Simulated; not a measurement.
# Rb2PtCl6, r2SCAN with spin-orbit coupling: a self-consistent calculation at fixed positions

Program: an electronic-structure code (development build), plane waves with its own PAW datasets. The cell is strained, with displaced atoms. It was generated, and needn't be a real material.

## Input

Lengths are in Å, energies in eV and positions fractional. Keys for the starting density, mixing and convergence are left out.

```yaml
crystal:
  lattice:
    - [0.001388, 4.807652, 4.807488]
    - [4.808418, 0.001133, 4.807743]
    - [4.807997, 4.807486, 0.001554]
  atoms:
    - { symbol: Rb, position: [0.266333, 0.248372, 0.228615] }
    - { symbol: Rb, position: [0.74868, 0.749284, 0.734545] }
    - { symbol: Pt, position: [0.001273, 0.981548, 0.021975] }
    - { symbol: Cl, position: [0.762773, 0.247796, 0.239342] }
    - { symbol: Cl, position: [0.229224, 0.765153, 0.239873] }
    - { symbol: Cl, position: [0.203285, 0.781035, 0.755039] }
    - { symbol: Cl, position: [0.767178, 0.271511, 0.754063] }
    - { symbol: Cl, position: [0.256515, 0.240356, 0.739117] }
    - { symbol: Cl, position: [0.745448, 0.777338, 0.263165] }
kpoints:
  mp_grid: { grid: [3, 3, 3], shift: [0.0, 0.0, 0.0] }
magnetization:
  noncollinear: true
  spin_orbit: true
scf:
  occupations: { method: fermi_dirac, width: 0.1126 }
hamiltonian:
  pseudopotentials: { kind: paw_fr }
  xc: r2scan
basis:
  ecutwfc: 500
```

## Result

- Free energy: -25571.3088 eV per cell, -2841.2565 eV per atom (its zero depends on the PAW datasets)
- Energy extrapolated to zero smearing: -25571.3087 eV per cell
- Valence electrons: 78
- k-points at the start of the run: 14
- Spin: spinor wavefunctions, with every site's spin moment under 0.01 μB

Electrons near each atom are the smooth valence density's integral over a sphere (radii in Å: Rb 1.40, Pt 1.40, Cl 1.28). The spheres may overlap, only waves up to 11 Å⁻¹ are summed, and the values aren't ionic charges.

| Atom | Electrons |
|---|---|
| Rb 1 | 7.47 |
| Rb 2 | 7.48 |
| Pt 3 | 17.32 |
| Cl 4 | 6.26 |
| Cl 5 | 6.42 |
| Cl 6 | 6.30 |
| Cl 7 | 6.23 |
| Cl 8 | 6.20 |
| Cl 9 | 6.34 |

Long-wave Fourier components of the smooth valence density, as its integral over the cell times exp(-iG·r), in electrons:

| h k l | d, Å | Re | Im |
|---|---|---|---|
| 1 1 1 | 5.552 | 19.1 | -0.75 |
| 0 1 0 | 5.551 | 17.4 | 1.46 |
| 1 0 0 | 5.550 | 17.5 | 0.19 |
| 0 0 1 | 5.550 | 15.5 | -1.92 |
| 0 1 1 | 4.808 | 12.3 | -2.79 |
| 1 0 1 | 4.807 | 12.1 | -2.14 |
| 1 1 0 | 4.807 | 12.1 | 1.80 |
| 1 2 1 | 3.400 | 13.1 | 1.70 |
| 1 1 2 | 3.400 | 12.7 | -0.66 |
| 2 1 1 | 3.400 | 13.3 | 2.11 |
| 1 -1 0 | 3.399 | 13.5 | -4.20 |
| 1 0 -1 | 3.398 | 13.1 | -0.79 |
| 0 1 -1 | 3.398 | 12.7 | 2.62 |
| 1 2 2 | 2.900 | 13.3 | -1.15 |

This state isn't known to be the ground state.
